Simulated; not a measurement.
# K4Ge2As4, PBEsol: a self-consistent calculation at fixed positions

Program: an electronic-structure code (development build), plane waves with its own PAW datasets. The cell is a known structure type with other elements put in, at an estimated volume, with no exact symmetry. It was generated, and needn't be a real material.

## Input

Lengths are in Å, energies in eV and positions fractional. Keys for the starting density, mixing and convergence are left out.

```yaml
crystal:
  lattice:
    - [-0.13213821, 0.04131449, 6.34558935]
    - [6.51462153, -3.52716511, 3.01650742]
    - [6.57925482, 3.39949265, -3.284739]
  atoms:
    - { symbol: K, position: [0.343267, 0.018936, 0.699656] }
    - { symbol: K, position: [0.667729, 0.98349, 0.318703] }
    - { symbol: K, position: [0.160382, 0.686849, 0.021413] }
    - { symbol: K, position: [0.832916, 0.302502, 0.974689] }
    - { symbol: Ge, position: [0.245615, 0.514217, 0.493794] }
    - { symbol: Ge, position: [0.75181, 0.487646, 0.498849] }
    - { symbol: As, position: [0.340503, 0.77208, 0.43851] }
    - { symbol: As, position: [0.689812, 0.214605, 0.577545] }
    - { symbol: As, position: [0.180632, 0.433199, 0.780592] }
    - { symbol: As, position: [0.837677, 0.558502, 0.235549] }
kpoints:
  mp_grid: { grid: [4, 3, 3], shift: [0.0, 0.5, 0.0] }
magnetization:
  spin_polarized: false
scf:
  occupations: { method: methfessel_paxton, width: 0.0183 }
  lower_state_search: "off"
hamiltonian:
  pseudopotentials: { kind: paw }
  xc: pbesol
basis:
  ecutwfc: 420
```

## Result

- Free energy: -33826.6539 eV per cell, -3382.6654 eV per atom (its zero depends on the PAW datasets)
- Energy extrapolated to zero smearing: -33826.6539 eV per cell
- Valence electrons: 124
- k-points at the start of the run: 19
- Spin: not polarised

Electrons near each atom are the smooth valence density's integral over a sphere (radii in Å: K 1.40, Ge 1.40, As 1.40). The spheres may overlap, only waves up to 11 Å⁻¹ are summed, and the values aren't ionic charges.

| Atom | Electrons |
|---|---|
| K 1 | 7.83 |
| K 2 | 7.84 |
| K 3 | 7.84 |
| K 4 | 7.84 |
| Ge 5 | 13.21 |
| Ge 6 | 13.25 |
| As 7 | 14.18 |
| As 8 | 14.18 |
| As 9 | 14.12 |
| As 10 | 14.20 |

Long-wave Fourier components of the smooth valence density, as its integral over the cell times exp(-iG·r), in electrons:

| h k l | d, Å | Re | Im |
|---|---|---|---|
| 0 1 1 | 6.542 | 31.9 | 0.30 |
| 0 1 0 | 6.198 | -35.6 | -0.62 |
| 0 0 1 | 6.101 | -36.3 | 0.99 |
| 1 0 -1 | 5.801 | -0.03 | -0.93 |
| 1 1 0 | 5.616 | 2.07 | 0.41 |
| 1 0 0 | 4.718 | 0.81 | 0.80 |
| 1 1 -1 | 4.661 | -0.66 | 0.48 |
| 1 -1 -1 | 3.908 | 22.1 | -2.27 |
| 1 0 -2 | 3.828 | -18.6 | 0.11 |
| 1 2 0 | 3.765 | 16.3 | -0.91 |
| 1 1 1 | 3.750 | -20.2 | 3.12 |
| 0 2 1 | 3.729 | -23.6 | -0.16 |
| 0 1 2 | 3.665 | -23.1 | -0.61 |
| 1 -1 -2 | 3.664 | -1.52 | 1.88 |

This state isn't known to be the ground state.
